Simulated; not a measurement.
# LiZnP, r2SCAN: a self-consistent calculation at fixed positions

Program: an electronic-structure code (development build), plane waves with its own PAW datasets. The cell is a slab in vacuum. It was generated, and needn't be a real material.

## Input

Lengths are in Å, energies in eV and positions fractional. Keys for the starting density, mixing and convergence are left out.

```yaml
crystal:
  lattice:
    - [4.055505, 0.0, 0.0]
    - [2.025554, -3.523396, 0.0]
    - [0.0, 0.0, 19.51552609]
  atoms:
    - { symbol: Li, position: [0.170566, 0.990232, 0.56444935] }
    - { symbol: Zn, position: [0.382773, 0.358543, 0.46593516] }
    - { symbol: P, position: [0.05231, 0.066882, 0.43555065] }
kpoints:
  mp_grid: { grid: [5, 5, 1], shift: [0.5, 0.0, 0.0] }
magnetization:
  spin_polarized: false
scf:
  occupations: { method: fermi_dirac }
  lower_state_search: "off"
hamiltonian:
  pseudopotentials: { kind: paw }
  xc: r2scan
efield:
  axis: 3
  dipole_correction: true
  amplitude: -0.048
basis:
  ecutwfc: 500
```

## Result

- Free energy: -4289.3252 eV per cell, -1429.7751 eV per atom (its zero depends on the PAW datasets)
- Energy extrapolated to zero smearing: -4289.3068 eV per cell
- Valence electrons: 20
- k-points at the start of the run: 13
- Spin: not polarised

Electrons near each atom are the smooth valence density's integral over a sphere (radii in Å: Li 1.40, Zn 1.40, P 1.39). The spheres may overlap, only waves up to 11 Å⁻¹ are summed, and the values aren't ionic charges.

| Atom | Electrons |
|---|---|
| Li 1 | 2.40 |
| Zn 2 | 11.29 |
| P 3 | 4.36 |

Long-wave Fourier components of the smooth valence density, as its integral over the cell times exp(-iG·r), in electrons:

| h k l | d, Å | Re | Im |
|---|---|---|---|
| 0 0 1 | 19.515 | -18.8 | -3.36 |
| 0 0 2 | 9.758 | 15.5 | 6.19 |
| 0 0 3 | 6.505 | -11.2 | -8.09 |
| 0 0 4 | 4.879 | 6.73 | 8.93 |
| 0 0 5 | 3.903 | -2.82 | -8.94 |
| 0 1 0 | 3.523 | -1.63 | -7.95 |
| 1 0 0 | 3.516 | -3.52 | -8.52 |
| 1 1 0 | 3.514 | 2.25 | 5.81 |
| 0 1 1 | 3.467 | -0.05 | 8.75 |
| 0 1 -1 | 3.467 | 3.72 | 6.54 |
| 1 0 1 | 3.460 | 2.71 | 9.06 |
| 1 0 -1 | 3.460 | 4.55 | 7.22 |
| 1 1 1 | 3.458 | -0.10 | -5.98 |
| 1 1 -1 | 3.458 | -3.91 | -5.69 |

This state isn't known to be the ground state.
